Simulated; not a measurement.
# Li2Ir2F12Zr2W2O8, a composed functional: a self-consistent calculation at fixed positions

Program: an electronic-structure code (development build), plane waves with its own PAW datasets. The cell is a stack of two films. It was generated, and needn't be a real material.

## Input

Lengths are in Å, energies in eV and positions fractional. Keys for the starting density, mixing and convergence are left out.

```yaml
crystal:
  lattice:
    - [5.094409, -0.024908, -0.022115]
    - [-0.023562, 4.887869, 0.01881]
    - [-0.056931, 0.051191, 13.028121]
  atoms:
    - { symbol: Li, position: [0.37216, 0.730458, 0.088345] }
    - { symbol: Li, position: [0.770788, 0.258112, 0.368168] }
    - { symbol: Ir, position: [0.837944, 0.259656, 0.090315] }
    - { symbol: Ir, position: [0.278811, 0.757134, 0.368806] }
    - { symbol: F, position: [0.69477, 0.558595, 0.116908] }
    - { symbol: F, position: [0.109136, 0.044716, 0.417261] }
    - { symbol: F, position: [0.8359, 0.120949, 0.227761] }
    - { symbol: F, position: [0.266472, 0.634392, 0.505968] }
    - { symbol: F, position: [0.562569, 0.060581, 0.05183] }
    - { symbol: F, position: [0.977168, 0.598407, 0.337606] }
    - { symbol: F, position: [0.051997, 0.947921, 0.050985] }
    - { symbol: F, position: [0.449549, 0.446082, 0.342648] }
    - { symbol: F, position: [0.328064, 0.861602, 0.239399] }
    - { symbol: F, position: [0.762445, 0.359157, 0.524439] }
    - { symbol: F, position: [0.161302, 0.417026, 0.122017] }
    - { symbol: F, position: [0.614213, 0.901816, 0.409497] }
    - { symbol: Zr, position: [0.67196, 0.041841, 0.764746] }
    - { symbol: Zr, position: [0.138799, 0.015588, 0.611863] }
    - { symbol: W, position: [0.665698, 0.532978, 0.955579] }
    - { symbol: W, position: [0.167288, 0.539395, 0.814692] }
    - { symbol: O, position: [0.982882, 0.748121, 0.943264] }
    - { symbol: O, position: [0.356081, 0.329498, 0.9325] }
    - { symbol: O, position: [0.830367, 0.313333, 0.849297] }
    - { symbol: O, position: [0.481098, 0.762717, 0.84702] }
    - { symbol: O, position: [0.510603, 0.77752, 0.632712] }
    - { symbol: O, position: [0.784844, 0.279322, 0.638861] }
    - { symbol: O, position: [0.277305, 0.291462, 0.734169] }
    - { symbol: O, position: [0.03004, 0.791626, 0.731409] }
kpoints:
  mp_grid: { grid: [4, 4, 2], shift: [0.5, 0.0, 0.5] }
magnetization:
  spin_polarized: false
scf:
  occupations: { method: fermi_dirac, width: 0.0244 }
  lower_state_search: "off"
hamiltonian:
  pseudopotentials: { kind: paw }
  xc: { exchange: slater, correlation: pbe }
basis:
  ecutwfc: 420
```

## Result

- Free energy: -65482.4387 eV per cell, -2338.6585 eV per atom (its zero depends on the PAW datasets)
- Energy extrapolated to zero smearing: -65482.4108 eV per cell
- Valence electrons: 224
- k-points at the start of the run: 16
- Spin: not polarised

Electrons near each atom are the smooth valence density's integral over a sphere (radii in Å: Li 1.40, Ir 1.40, F 0.96, Zr 1.40, W 1.40, O 0.95). The spheres may overlap, only waves up to 11 Å⁻¹ are summed, and the values aren't ionic charges.

| Atom | Electrons |
|---|---|
| Li 1 | 3.80 |
| Li 2 | 3.55 |
| Ir 3 | 17.96 |
| Ir 4 | 18.08 |
| F 5 | 6.97 |
| F 6 | 6.80 |
| F 7 | 6.70 |
| F 8 | 6.71 |
| F 9 | 6.83 |
| F 10 | 6.79 |
| F 11 | 6.71 |
| F 12 | 6.78 |
| F 13 | 6.78 |
| F 14 | 6.60 |
| F 15 | 6.74 |
| F 16 | 6.69 |
| Zr 17 | 10.57 |
| Zr 18 | 10.04 |
| W 19 | 13.38 |
| W 20 | 13.78 |
| O 21 | 5.62 |
| O 22 | 5.67 |
| O 23 | 5.83 |
| O 24 | 5.80 |
| O 25 | 5.45 |
| O 26 | 5.57 |
| O 27 | 5.84 |
| O 28 | 5.87 |

Long-wave Fourier components of the smooth valence density, as its integral over the cell times exp(-iG·r), in electrons:

| h k l | d, Å | Re | Im |
|---|---|---|---|
| 0 0 1 | 13.027 | 14.1 | -0.19 |
| 0 0 2 | 6.514 | 3.53 | 10.7 |
| 1 0 0 | 5.094 | 5.93 | -0.32 |
| 0 1 0 | 4.888 | -7.27 | 5.23 |
| 1 0 -1 | 4.758 | 3.89 | 24.5 |
| 1 0 1 | 4.730 | 1.50 | 23.4 |
| 0 1 1 | 4.588 | -11.0 | -18.5 |
| 0 1 -1 | 4.565 | -19.4 | -13.6 |
| 0 0 3 | 4.343 | 12.3 | -31.1 |
| 1 0 -2 | 4.030 | -20.6 | 22.8 |
| 1 0 2 | 3.996 | 16.8 | 0.40 |
| 0 1 2 | 3.924 | -34.3 | -18.6 |
| 0 1 -2 | 3.895 | 20.0 | 12.7 |
| 1 -1 0 | 3.544 | -32.7 | 11.7 |

This state isn't known to be the ground state.
